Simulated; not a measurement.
# Pr4Sn2S10, PBE: a self-consistent calculation at fixed positions

Program: an electronic-structure code (development build), plane waves with its own PAW datasets. The cell is strained, with displaced atoms. It was generated, and needn't be a real material.

## Input

Lengths are in Å, energies in eV and positions fractional. Keys for the starting density, mixing and convergence are left out.

```yaml
crystal:
  lattice:
    - [7.668094, -0.060043, 0.029081]
    - [-0.086111, 11.017791, 0.030512]
    - [0.014676, 0.010737, 3.884696]
  atoms:
    - { symbol: Pr, position: [0.411949, 0.198824, 0.462482] }
    - { symbol: Pr, position: [0.553561, 0.819322, 0.438647] }
    - { symbol: Pr, position: [0.903537, 0.324039, 0.500833] }
    - { symbol: Pr, position: [0.086091, 0.670453, 0.481278] }
    - { symbol: Sn, position: [0.024906, 0.008561, 0.009979] }
    - { symbol: Sn, position: [0.481549, 0.494097, 0.03815] }
    - { symbol: S, position: [0.796125, 0.060716, 0.472081] }
    - { symbol: S, position: [0.178215, 0.906861, 0.522647] }
    - { symbol: S, position: [0.309486, 0.438542, 0.561823] }
    - { symbol: S, position: [0.704205, 0.572613, 0.478949] }
    - { symbol: S, position: [0.147944, 0.217982, 0.986374] }
    - { symbol: S, position: [0.842429, 0.771416, 0.029714] }
    - { symbol: S, position: [0.66633, 0.283904, 0.013403] }
    - { symbol: S, position: [0.348186, 0.6787, 0.042927] }
    - { symbol: S, position: [0.486592, 0.986968, 0.051867] }
    - { symbol: S, position: [0.039869, 0.492349, 0.01866] }
kpoints:
  mp_grid: { grid: [3, 2, 5], shift: [0.0, 0.0, 0.0] }
magnetization:
  spin_polarized: false
scf:
  occupations: { method: cold, width: 0.0221 }
  lower_state_search: "off"
hamiltonian:
  pseudopotentials: { kind: paw }
  xc: pbe
basis:
  ecutwfc: 420
```

## Result

- Free energy: -48823.6990 eV per cell, -3051.4812 eV per atom (its zero depends on the PAW datasets)
- Energy extrapolated to zero smearing: -48823.6980 eV per cell
- Valence electrons: 140
- k-points at the start of the run: 16
- Spin: not polarised

Electrons near each atom are the smooth valence density's integral over a sphere (radii in Å: Pr 1.40, Sn 1.40, S 1.32). The spheres may overlap, only waves up to 11 Å⁻¹ are summed, and the values aren't ionic charges.

| Atom | Electrons |
|---|---|
| Pr 1 | 10.42 |
| Pr 2 | 10.51 |
| Pr 3 | 10.44 |
| Pr 4 | 10.50 |
| Sn 5 | 12.24 |
| Sn 6 | 12.48 |
| S 7 | 5.26 |
| S 8 | 5.41 |
| S 9 | 5.51 |
| S 10 | 5.29 |
| S 11 | 5.45 |
| S 12 | 5.31 |
| S 13 | 5.46 |
| S 14 | 5.62 |
| S 15 | 5.40 |
| S 16 | 5.40 |

Long-wave Fourier components of the smooth valence density, as its integral over the cell times exp(-iG·r), in electrons:

| h k l | d, Å | Re | Im |
|---|---|---|---|
| 0 1 0 | 11.017 | -4.41 | -0.65 |
| 1 0 0 | 7.667 | -0.72 | -5.69 |
| 1 -1 0 | 6.340 | 5.94 | 2.07 |
| 1 1 0 | 6.247 | 9.51 | 0.53 |
| 0 2 0 | 5.508 | 2.55 | 0.42 |
| 1 -2 0 | 4.507 | 7.97 | -0.12 |
| 1 2 0 | 4.441 | -5.24 | -6.42 |
| 0 0 1 | 3.885 | -2.65 | -11.0 |
| 2 0 0 | 3.834 | 24.2 | 0.37 |
| 0 3 0 | 3.672 | 2.10 | 3.08 |
| 0 1 1 | 3.670 | 4.04 | -2.18 |
| 0 1 -1 | 3.657 | -2.62 | -0.43 |
| 2 -1 0 | 3.638 | -11.0 | -6.44 |
| 2 1 0 | 3.603 | 14.4 | -2.66 |

This state isn't known to be the ground state.
